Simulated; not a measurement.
# ISi2S4, a composed functional: a self-consistent calculation at fixed positions

Program: an electronic-structure code (development build), plane waves with its own PAW datasets. The cell is a known structure type with other elements put in, at an estimated volume. It was generated, and needn't be a real material.

## Input

Lengths are in Å, energies in eV and positions fractional. Keys for the starting density, mixing and convergence are left out.

```yaml
crystal:
  lattice:
    - [0.0, 5.686013, 0.0]
    - [5.686013, 0.0, 0.0]
    - [2.843006, 2.843006, -5.282566]
  atoms:
    - { symbol: I, position: [0.0, 0.0, 0.0] }
    - { symbol: Si, position: [0.5, 0.5, 0.0] }
    - { symbol: Si, position: [0.75, 0.25, 0.5] }
    - { symbol: S, position: [0.4049, 0.4092, 0.7252] }
    - { symbol: S, position: [0.5908, 0.1301, 0.2748] }
    - { symbol: S, position: [0.8699, 0.8656, 0.7252] }
    - { symbol: S, position: [0.1344, 0.5951, 0.2748] }
kpoints:
  mp_grid: { grid: [4, 4, 4], shift: [0.0, 0.0, 0.0] }
magnetization:
  spin_polarized: false
scf:
  occupations: { method: tetrahedron }
  lower_state_search: "off"
hamiltonian:
  pseudopotentials: { kind: paw }
  xc: { exchange: r2scan, correlation: pbe }
basis:
  ecutwfc: 500
```

## Result

- Free energy: -12425.5387 eV per cell, -1775.0770 eV per atom (its zero depends on the PAW datasets)
- Valence electrons: 49
- k-points at the start of the run: 14
- Spin: not polarised

Electrons near each atom are the smooth valence density's integral over a sphere (radii in Å: I 1.40, Si 1.40, S 1.32). The spheres may overlap, only waves up to 11 Å⁻¹ are summed, and the values aren't ionic charges.

| Atom | Electrons |
|---|---|
| I 1 | 15.16 |
| Si 2 | 3.18 |
| Si 3 | 3.17 |
| S 4 | 5.31 |
| S 5 | 5.31 |
| S 6 | 5.31 |
| S 7 | 5.31 |

Long-wave Fourier components of the smooth valence density, as its integral over the cell times exp(-iG·r), in electrons:

| h k l | d, Å | Re | Im |
|---|---|---|---|
| 0 0 1 | 5.283 | 11.1 | 0.00 |
| 0 1 0 | 5.007 | 9.99 | -2.11 |
| 0 1 1 | 5.007 | 9.99 | 2.11 |
| 1 0 0 | 5.007 | 9.99 | 2.11 |
| 1 0 1 | 5.007 | 9.99 | -2.11 |
| 1 1 1 | 4.021 | 12.6 | 0.00 |
| 1 -1 0 | 4.021 | 12.6 | 0.00 |
| 1 1 0 | 3.199 | 12.8 | 11.1 |
| 1 1 2 | 3.199 | 12.8 | -11.1 |
| 1 -1 1 | 3.199 | 12.8 | 11.1 |
| 1 -1 -1 | 3.199 | 12.8 | -11.1 |
| 0 1 2 | 2.994 | 10.3 | -0.84 |
| 0 1 -1 | 2.994 | 10.3 | 0.84 |
| 1 0 2 | 2.994 | 10.3 | 0.84 |

This state isn't known to be the ground state.
